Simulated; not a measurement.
# HgC4F6, a composed functional: a self-consistent calculation at fixed positions

Program: an electronic-structure code (development build), plane waves with its own PAW datasets. The cell matches entry 4322527 of the Crystallography Open Database, at 1.015 times its volume per atom.

## Input

Lengths are in Å, energies in eV and positions fractional. Keys for the starting density, mixing and convergence are left out.

```yaml
crystal:
  lattice:
    - [4.980965, 0.0, 0.0]
    - [-1.699991, 5.505384, 0.0]
    - [-2.126076, -2.348411, 5.591143]
  atoms:
    - { symbol: Hg, position: [0.0, 0.0, 0.0] }
    - { symbol: C, position: [0.211, 0.131, 0.8091] }
    - { symbol: C, position: [0.789, 0.869, 0.1909] }
    - { symbol: F, position: [0.3881, 0.0127, 0.7443] }
    - { symbol: F, position: [0.6119, 0.9873, 0.2557] }
    - { symbol: C, position: [0.192, 0.324, 0.7372] }
    - { symbol: C, position: [0.808, 0.676, 0.2628] }
    - { symbol: F, position: [0.3306, 0.4104, 0.617] }
    - { symbol: F, position: [0.6694, 0.5896, 0.383] }
    - { symbol: F, position: [0.028, 0.4587, 0.7829] }
    - { symbol: F, position: [0.972, 0.5413, 0.2171] }
kpoints:
  mp_grid: { grid: [4, 4, 3], shift: [0.5, 0.5, 0.0] }
magnetization:
  spin_polarized: false
scf:
  occupations: { method: cold, width: 0.0548 }
  lower_state_search: "off"
hamiltonian:
  pseudopotentials: { kind: paw }
  xc: { exchange: r2scan, correlation: pbe }
basis:
  ecutwfc: 500
```

## Result

- Free energy: -19683.4925 eV per cell, -1789.4084 eV per atom (its zero depends on the PAW datasets)
- Energy extrapolated to zero smearing: -19683.4925 eV per cell
- Valence electrons: 78
- k-points at the start of the run: 24
- Spin: not polarised

Electrons near each atom are the smooth valence density's integral over a sphere (radii in Å: Hg 1.40, C 1.06, F 0.96). The spheres may overlap, only waves up to 11 Å⁻¹ are summed, and the values aren't ionic charges.

| Atom | Electrons |
|---|---|
| Hg 1 | 18.90 |
| C 2 | 4.84 |
| C 3 | 4.84 |
| F 4 | 6.86 |
| F 5 | 6.86 |
| C 6 | 5.61 |
| C 7 | 5.61 |
| F 8 | 6.93 |
| F 9 | 6.93 |
| F 10 | 6.89 |
| F 11 | 6.89 |

Long-wave Fourier components of the smooth valence density, as its integral over the cell times exp(-iG·r), in electrons:

| h k l | d, Å | Re | Im |
|---|---|---|---|
| 0 0 1 | 5.591 | 11.6 | 0.00 |
| 0 1 0 | 5.076 | 7.97 | 0.00 |
| 0 1 -1 | 4.794 | 4.54 | 0.00 |
| 1 0 -1 | 4.472 | -4.78 | 0.00 |
| 1 0 0 | 4.278 | 15.8 | 0.00 |
| 1 -1 0 | 4.252 | 15.6 | 0.00 |
| 1 -1 -1 | 3.582 | 7.95 | 0.00 |
| 1 -1 1 | 3.217 | 4.12 | 0.00 |
| 0 1 1 | 3.193 | 33.7 | 0.00 |
| 1 1 -1 | 3.168 | 7.48 | 0.00 |
| 1 0 -2 | 3.024 | 14.7 | 0.00 |
| 0 1 -2 | 2.986 | 12.7 | 0.00 |
| 1 0 1 | 2.849 | 40.6 | 0.00 |
| 0 0 2 | 2.796 | -13.8 | 0.00 |

This state isn't known to be the ground state.
